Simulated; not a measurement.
# Pt6Y2, PBE: a self-consistent calculation at fixed positions

Program: an electronic-structure code (development build), plane waves with its own PAW datasets. The cell is disordered. It was generated, and needn't be a real material.

## Input

Lengths are in Å, energies in eV and positions fractional. Keys for the starting density, mixing and convergence are left out.

```yaml
crystal:
  lattice:
    - [5.02648, -0.919598, -0.036455]
    - [-0.363901, 5.27286, 0.442562]
    - [-1.034864, -0.774701, 5.419838]
  atoms:
    - { symbol: Pt, position: [0.888543, 0.737455, 0.968524] }
    - { symbol: Pt, position: [0.404035, 0.873273, 0.058707] }
    - { symbol: Pt, position: [0.099119, 0.922324, 0.390828] }
    - { symbol: Pt, position: [0.655875, 0.715375, 0.51014] }
    - { symbol: Pt, position: [0.813624, 0.218747, 0.249423] }
    - { symbol: Pt, position: [0.285986, 0.432275, 0.199208] }
    - { symbol: "Y", position: [0.160632, 0.508178, 0.661583] }
    - { symbol: "Y", position: [0.584852, 0.18233, 0.699941] }
kpoints:
  mp_grid: { grid: [4, 4, 4], shift: [0.0, 0.0, 0.5] }
magnetization:
  spin_polarized: false
scf:
  occupations: { method: fermi_dirac }
  lower_state_search: "off"
hamiltonian:
  pseudopotentials: { kind: paw }
  xc: pbe
basis:
  ecutwfc: 420
```

## Result

- Free energy: -82836.7565 eV per cell, -10354.5946 eV per atom (its zero depends on the PAW datasets)
- Energy extrapolated to zero smearing: -82836.6716 eV per cell
- Valence electrons: 130
- k-points at the start of the run: 32
- Spin: not polarised

Electrons near each atom are the smooth valence density's integral over a sphere (radii in Å: Pt 1.40, Y 1.40). The spheres may overlap, only waves up to 11 Å⁻¹ are summed, and the values aren't ionic charges.

| Atom | Electrons |
|---|---|
| Pt 1 | 17.15 |
| Pt 2 | 17.35 |
| Pt 3 | 17.36 |
| Pt 4 | 17.29 |
| Pt 5 | 17.28 |
| Pt 6 | 17.23 |
| Y 7 | 9.23 |
| Y 8 | 9.07 |

Long-wave Fourier components of the smooth valence density, as its integral over the cell times exp(-iG·r), in electrons:

| h k l | d, Å | Re | Im |
|---|---|---|---|
| 0 0 1 | 5.474 | -0.08 | -25.8 |
| 0 1 0 | 5.119 | 3.76 | 19.5 |
| 1 0 0 | 4.870 | 2.70 | 1.29 |
| 1 -1 0 | 4.095 | 0.33 | 4.41 |
| 1 0 -1 | 4.018 | 6.32 | 0.59 |
| 0 1 -1 | 3.917 | 9.24 | 9.34 |
| 0 1 1 | 3.583 | -8.24 | -1.13 |
| 1 -1 -1 | 3.415 | -24.6 | -0.39 |
| 1 0 1 | 3.349 | -9.59 | -10.6 |
| 1 -1 1 | 3.158 | -3.05 | -3.28 |
| 1 1 0 | 3.146 | 0.24 | 6.24 |
| 1 1 -1 | 2.956 | -2.85 | 23.9 |
| 0 0 2 | 2.737 | 4.71 | -7.22 |
| 1 0 -2 | 2.595 | 4.14 | -10.7 |

This state isn't known to be the ground state.
